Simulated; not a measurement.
# Se10La4, a composed functional: a self-consistent calculation at fixed positions

Program: an electronic-structure code (development build), plane waves with its own PAW datasets. The cell is a known structure type with other elements put in, then strained and with its atoms displaced. It was generated, and needn't be a real material.

## Input

Lengths are in Å, energies in eV and positions fractional. Keys for the starting density, mixing and convergence are left out.

```yaml
crystal:
  lattice:
    - [7.586537, 0.109111, 0.136405]
    - [0.058752, 4.115175, -0.077823]
    - [-0.128389, -0.250941, 12.921605]
  atoms:
    - { symbol: Se, position: [0.350797, 0.243631, 0.883369] }
    - { symbol: Se, position: [0.655021, 0.754961, 0.116264] }
    - { symbol: Se, position: [0.853469, 0.247009, 0.929701] }
    - { symbol: Se, position: [0.147899, 0.748597, 0.073521] }
    - { symbol: La, position: [0.920494, 0.24684, 0.158877] }
    - { symbol: La, position: [0.080868, 0.762893, 0.838724] }
    - { symbol: La, position: [0.430916, 0.231022, 0.662285] }
    - { symbol: La, position: [0.575989, 0.75229, 0.336156] }
    - { symbol: Se, position: [0.323147, 0.250414, 0.268153] }
    - { symbol: Se, position: [0.679572, 0.752548, 0.734219] }
    - { symbol: Se, position: [0.045902, 0.247834, 0.673419] }
    - { symbol: Se, position: [0.966102, 0.755324, 0.325859] }
    - { symbol: Se, position: [0.682947, 0.26306, 0.483765] }
    - { symbol: Se, position: [0.322959, 0.754706, 0.504483] }
kpoints:
  mp_grid: { grid: [3, 5, 2], shift: [0.0, 0.0, 0.5] }
magnetization:
  spin_polarized: false
scf:
  occupations: { method: fermi_dirac }
  lower_state_search: "off"
hamiltonian:
  pseudopotentials: { kind: paw }
  xc: { exchange: r2scan, correlation: pbe }
basis:
  ecutwfc: 500
```

## Result

- Free energy: -79847.2037 eV per cell, -5703.3717 eV per atom (its zero depends on the PAW datasets)
- Energy extrapolated to zero smearing: -79846.9417 eV per cell
- Valence electrons: 204
- k-points at the start of the run: 15
- Spin: not polarised

Electrons near each atom are the smooth valence density's integral over a sphere (radii in Å: Se 1.40, La 1.40). The spheres may overlap, only waves up to 11 Å⁻¹ are summed, and the values aren't ionic charges.

| Atom | Electrons |
|---|---|
| Se 1 | 14.99 |
| Se 2 | 15.00 |
| Se 3 | 14.92 |
| Se 4 | 14.92 |
| La 5 | 8.24 |
| La 6 | 8.23 |
| La 7 | 8.23 |
| La 8 | 8.26 |
| Se 9 | 14.85 |
| Se 10 | 14.87 |
| Se 11 | 14.97 |
| Se 12 | 14.93 |
| Se 13 | 14.94 |
| Se 14 | 14.93 |

Long-wave Fourier components of the smooth valence density, as its integral over the cell times exp(-iG·r), in electrons:

| h k l | d, Å | Re | Im |
|---|---|---|---|
| 0 0 1 | 12.915 | 2.83 | -1.38 |
| 1 0 0 | 7.585 | 3.57 | -0.21 |
| 1 0 1 | 6.566 | 20.9 | 0.57 |
| 1 0 -1 | 6.515 | 18.7 | 0.79 |
| 0 0 2 | 6.457 | -10.1 | 1.93 |
| 1 0 2 | 4.939 | -3.88 | -0.72 |
| 1 0 -2 | 4.896 | -8.36 | 2.05 |
| 0 0 3 | 4.305 | -1.08 | -3.20 |
| 0 1 0 | 4.112 | 2.61 | 0.06 |
| 0 1 -1 | 3.962 | -22.9 | -1.20 |
| 0 1 1 | 3.875 | 24.8 | 1.16 |
| 2 0 0 | 3.793 | -11.6 | -0.80 |
| 1 0 3 | 3.758 | 45.5 | 0.21 |
| 1 0 -3 | 3.730 | 0.04 | -0.83 |

This state isn't known to be the ground state.
